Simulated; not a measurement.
# F, a composed functional: a self-consistent calculation at fixed positions

Program: an electronic-structure code (development build), plane waves with its own PAW datasets. The system is an isolated atom, molecule or cluster in a periodic box.

## Input

Lengths are in Å, energies in eV and positions fractional. Keys for the starting density, mixing and convergence are left out.

```yaml
crystal:
  lattice:
    - [7.751219, 0.0, 0.0]
    - [0.0, 7.751219, 0.0]
    - [0.0, 0.0, 7.751219]
  atoms:
    - { symbol: F, position: [0.5, 0.5, 0.5], spin: 1.0 }
kpoints:
  mp_grid: { grid: [1, 1, 1], shift: [0.0, 0.0, 0.0] }
magnetization:
  spin_polarized: true
scf:
  occupations: { method: fermi_dirac }
hamiltonian:
  pseudopotentials: { kind: paw }
  xc: { exchange: { b88: 0.5, pbe: 0.5 }, correlation: lda }
basis:
  ecutwfc: 420
```

## Result

- Free energy: -814.6698 eV per cell, -814.6698 eV per atom (its zero depends on the PAW datasets)
- Energy extrapolated to zero smearing: -814.6624 eV per cell
- Valence electrons: 7
- k-points at the start of the run: 1 (the crystal's symmetry wasn't imposed)
- Spin: collinear
- Total spin moment of the cell: about 1.0 μB

Electrons near each atom are the smooth valence density's integral over a sphere (radii in Å: F 0.96). The spheres may overlap, only waves up to 11 Å⁻¹ are summed, and the values aren't ionic charges. The spin moments are the program's own, from other spheres that don't overlap.

| Atom | Electrons | Spin moment, μB |
|---|---|---|
| F 1 | 6.24 | 1.00 |

Long-wave Fourier components of the smooth valence density, as its integral over the cell times exp(-iG·r), in electrons:

| h k l | d, Å | Re | Im |
|---|---|---|---|
| 0 0 1 | 7.751 | -6.66 | 0.00 |
| 0 1 0 | 7.751 | -6.66 | 0.00 |
| 1 0 0 | 7.751 | -6.72 | 0.00 |
| 0 1 1 | 5.481 | 6.36 | 0.00 |
| 0 1 -1 | 5.481 | 6.36 | 0.00 |
| 1 0 1 | 5.481 | 6.41 | 0.00 |
| 1 0 -1 | 5.481 | 6.41 | 0.00 |
| 1 1 0 | 5.481 | 6.41 | 0.00 |
| 1 -1 0 | 5.481 | 6.41 | 0.00 |
| 1 1 1 | 4.475 | -6.12 | 0.00 |
| 1 1 -1 | 4.475 | -6.12 | 0.00 |
| 1 -1 1 | 4.475 | -6.12 | 0.00 |
| 1 -1 -1 | 4.475 | -6.12 | 0.00 |
| 0 0 2 | 3.876 | 5.80 | 0.00 |

This state isn't known to be the ground state.
